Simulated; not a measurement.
# Pb2Ni3S2, r2SCAN: a self-consistent calculation at fixed positions

Program: an electronic-structure code (development build), plane waves with its own PAW datasets. The cell matches entry 9000048 of the Crystallography Open Database, at 0.965 times its volume per atom.

## Input

Lengths are in Å, energies in eV and positions fractional. Keys for the starting density, mixing and convergence are left out.

```yaml
crystal:
  lattice:
    - [5.51094715, 0.0, 0.0]
    - [2.75547358, 4.77262255, 0.0]
    - [2.75547358, 1.59087089, 4.49966463]
  atoms:
    - { symbol: Pb, position: [0.0, 0.0, 0.0] }
    - { symbol: Pb, position: [0.5, 0.5, 0.5] }
    - { symbol: Ni, position: [0.5, 0.0, 0.0] }
    - { symbol: Ni, position: [0.0, 0.5, 0.0] }
    - { symbol: Ni, position: [0.0, 0.0, 0.5] }
    - { symbol: S, position: [0.285, 0.285, 0.285] }
    - { symbol: S, position: [0.715, 0.715, 0.715] }
kpoints:
  mp_grid: { grid: [4, 4, 4], shift: [0.0, 0.0, 0.0] }
magnetization:
  spin_polarized: true
scf:
  occupations: { method: fermi_dirac }
hamiltonian:
  pseudopotentials: { kind: paw }
  xc: r2scan
basis:
  ecutwfc: 500
```

## Result

- Free energy: -43191.5738 eV per cell, -6170.2248 eV per atom (its zero depends on the PAW datasets)
- Energy extrapolated to zero smearing: -43191.5125 eV per cell
- Valence electrons: 94
- k-points at the start of the run: 13
- Spin: collinear, with every site's spin moment under 0.01 μB

Electrons near each atom are the smooth valence density's integral over a sphere (radii in Å: Pb 1.40, Ni 1.38, S 1.32). The spheres may overlap, only waves up to 11 Å⁻¹ are summed, and the values aren't ionic charges.

| Atom | Electrons |
|---|---|
| Pb 1 | 12.04 |
| Pb 2 | 12.07 |
| Ni 3 | 17.87 |
| Ni 4 | 17.87 |
| Ni 5 | 17.87 |
| S 6 | 5.47 |
| S 7 | 5.47 |

Long-wave Fourier components of the smooth valence density, as its integral over the cell times exp(-iG·r), in electrons:

| h k l | d, Å | Re | Im |
|---|---|---|---|
| 1 1 1 | 4.500 | -42.2 | 0.00 |
| 1 0 0 | 4.500 | 13.9 | 0.00 |
| 0 1 0 | 4.500 | 13.9 | 0.00 |
| 0 0 1 | 4.500 | 13.9 | 0.00 |
| 1 0 1 | 3.897 | -3.07 | 0.00 |
| 0 1 1 | 3.897 | -3.07 | 0.00 |
| 1 1 0 | 3.897 | -3.07 | 0.00 |
| 1 2 1 | 2.756 | 3.35 | 0.00 |
| 2 1 1 | 2.756 | 3.35 | 0.00 |
| 1 1 2 | 2.756 | 3.35 | 0.00 |
| 1 -1 0 | 2.756 | 4.93 | 0.00 |
| 0 1 -1 | 2.756 | 4.93 | 0.00 |
| 1 0 -1 | 2.756 | 4.93 | 0.00 |
| 1 2 2 | 2.350 | 8.99 | 0.00 |

This state isn't known to be the ground state.
